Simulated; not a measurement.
# W2ScF6Na, PBE: a self-consistent calculation at fixed positions

Program: an electronic-structure code (development build), plane waves with its own PAW datasets. The cell is a known structure type with other elements put in, at an estimated volume. It was generated, and needn't be a real material.

## Input

Lengths are in Å, energies in eV and positions fractional. Keys for the starting density, mixing and convergence are left out.

```yaml
crystal:
  lattice:
    - [0.0, 3.909064, 3.909064]
    - [3.909064, 0.0, 3.909064]
    - [3.909064, 3.909064, 0.0]
  atoms:
    - { symbol: W, position: [0.25, 0.25, 0.25] }
    - { symbol: W, position: [0.75, 0.75, 0.75] }
    - { symbol: Sc, position: [0.0, 0.0, 0.0] }
    - { symbol: F, position: [0.7658, 0.2342, 0.2342] }
    - { symbol: F, position: [0.2342, 0.7658, 0.2342] }
    - { symbol: F, position: [0.2342, 0.7658, 0.7658] }
    - { symbol: F, position: [0.7658, 0.2342, 0.7658] }
    - { symbol: F, position: [0.2342, 0.2342, 0.7658] }
    - { symbol: F, position: [0.7658, 0.7658, 0.2342] }
    - { symbol: Na, position: [0.5, 0.5, 0.5] }
kpoints:
  mp_grid: { grid: [4, 4, 4], shift: [0.0, 0.0, 0.0] }
magnetization:
  spin_polarized: false
scf:
  occupations: { method: fermi_dirac }
  lower_state_search: "off"
hamiltonian:
  pseudopotentials: { kind: paw }
  xc: pbe
basis:
  ecutwfc: 420
```

## Result

- Free energy: -29231.3306 eV per cell, -2923.1331 eV per atom (its zero depends on the PAW datasets)
- Energy extrapolated to zero smearing: -29231.0843 eV per cell
- Valence electrons: 90
- k-points at the start of the run: 8
- Spin: not polarised

Electrons near each atom are the smooth valence density's integral over a sphere (radii in Å: W 1.40, Sc 1.40, F 0.96, Na 1.40). The spheres may overlap, only waves up to 11 Å⁻¹ are summed, and the values aren't ionic charges.

| Atom | Electrons |
|---|---|
| W 1 | 11.87 |
| W 2 | 11.87 |
| Sc 3 | 12.23 |
| F 4 | 6.77 |
| F 5 | 6.77 |
| F 6 | 6.77 |
| F 7 | 6.77 |
| F 8 | 6.77 |
| F 9 | 6.77 |
| Na 10 | 9.10 |

Long-wave Fourier components of the smooth valence density, as its integral over the cell times exp(-iG·r), in electrons:

| h k l | d, Å | Re | Im |
|---|---|---|---|
| 0 0 1 | 4.514 | 4.32 | 0.00 |
| 0 1 0 | 4.514 | 4.32 | 0.00 |
| 1 0 0 | 4.514 | 4.32 | 0.00 |
| 1 1 1 | 4.514 | 4.32 | 0.00 |
| 0 1 1 | 3.909 | 8.79 | 0.00 |
| 1 0 1 | 3.909 | 8.79 | 0.00 |
| 1 1 0 | 3.909 | 8.79 | 0.00 |
| 0 1 -1 | 2.764 | 15.7 | 0.00 |
| 1 0 -1 | 2.764 | 15.7 | 0.00 |
| 1 1 2 | 2.764 | 15.7 | 0.00 |
| 1 2 1 | 2.764 | 15.7 | 0.00 |
| 1 -1 0 | 2.764 | 15.7 | 0.00 |
| 2 1 1 | 2.764 | 15.7 | 0.00 |
| 0 1 2 | 2.357 | -1.77 | 0.00 |

This state isn't known to be the ground state.
